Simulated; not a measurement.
# Bi2Sb2O8, PBE: a self-consistent calculation at fixed positions

Program: an electronic-structure code (development build), plane waves with its own PAW datasets. The cell is a known structure type with other elements put in, at an estimated volume. It was generated, and needn't be a real material.

## Input

Lengths are in Å, energies in eV and positions fractional. Keys for the starting density, mixing and convergence are left out.

```yaml
crystal:
  lattice:
    - [5.091069, 0.0, 0.0]
    - [0.0, 7.371992, 0.0]
    - [-0.538497, 0.0, 4.875274]
  atoms:
    - { symbol: Bi, position: [0.1424, 0.25, 0.1671] }
    - { symbol: Bi, position: [0.8576, 0.75, 0.8329] }
    - { symbol: Sb, position: [0.3733, 0.75, 0.3027] }
    - { symbol: Sb, position: [0.6267, 0.25, 0.6973] }
    - { symbol: O, position: [0.6761, 0.75, 0.2291] }
    - { symbol: O, position: [0.3239, 0.25, 0.7709] }
    - { symbol: O, position: [0.6013, 0.25, 0.3655] }
    - { symbol: O, position: [0.3987, 0.75, 0.6345] }
    - { symbol: O, position: [0.2102, 0.5802, 0.175] }
    - { symbol: O, position: [0.7898, 0.0802, 0.825] }
    - { symbol: O, position: [0.7898, 0.4198, 0.825] }
    - { symbol: O, position: [0.2102, 0.9198, 0.175] }
kpoints:
  mp_grid: { grid: [4, 3, 4], shift: [0.0, 0.5, 0.0] }
magnetization:
  spin_polarized: false
scf:
  occupations: { method: fermi_dirac }
  lower_state_search: "off"
hamiltonian:
  pseudopotentials: { kind: paw }
  xc: pbe
basis:
  ecutwfc: 420
```

## Result

- Free energy: -42278.7249 eV per cell, -3523.2271 eV per atom (its zero depends on the PAW datasets)
- Energy extrapolated to zero smearing: -42278.7249 eV per cell
- Valence electrons: 108
- k-points at the start of the run: 20
- Spin: not polarised

Electrons near each atom are the smooth valence density's integral over a sphere (radii in Å: Bi 1.40, Sb 1.40, O 0.95). The spheres may overlap, only waves up to 11 Å⁻¹ are summed, and the values aren't ionic charges.

| Atom | Electrons |
|---|---|
| Bi 1 | 12.46 |
| Bi 2 | 12.46 |
| Sb 3 | 17.69 |
| Sb 4 | 17.69 |
| O 5 | 6.00 |
| O 6 | 6.00 |
| O 7 | 5.98 |
| O 8 | 5.98 |
| O 9 | 6.04 |
| O 10 | 6.04 |
| O 11 | 6.04 |
| O 12 | 6.04 |

Long-wave Fourier components of the smooth valence density, as the integral over the cell of the density times exp(-iG·r), in electrons:

| h k l | d, Å | Re | Im |
|---|---|---|---|
| 1 0 0 | 5.060 | -10.7 | 0.00 |
| 0 0 1 | 4.875 | 7.75 | 0.00 |
| 1 1 0 | 4.172 | 6.34 | 0.00 |
| 1 -1 0 | 4.172 | -6.34 | 0.00 |
| 0 1 1 | 4.066 | 14.3 | 0.00 |
| 0 1 -1 | 4.066 | -14.3 | 0.00 |
| 1 0 -1 | 3.721 | 47.9 | 0.00 |
| 0 2 0 | 3.686 | -48.1 | 0.00 |
| 1 0 1 | 3.333 | -11.7 | 0.00 |
| 1 1 -1 | 3.322 | 6.38 | 0.00 |
| 1 -1 -1 | 3.322 | -6.38 | 0.00 |
| 1 1 1 | 3.037 | -27.8 | 0.00 |
| 1 -1 1 | 3.037 | 27.8 | 0.00 |
| 1 2 0 | 2.979 | 16.3 | 0.00 |

This state isn't known to be the ground state.
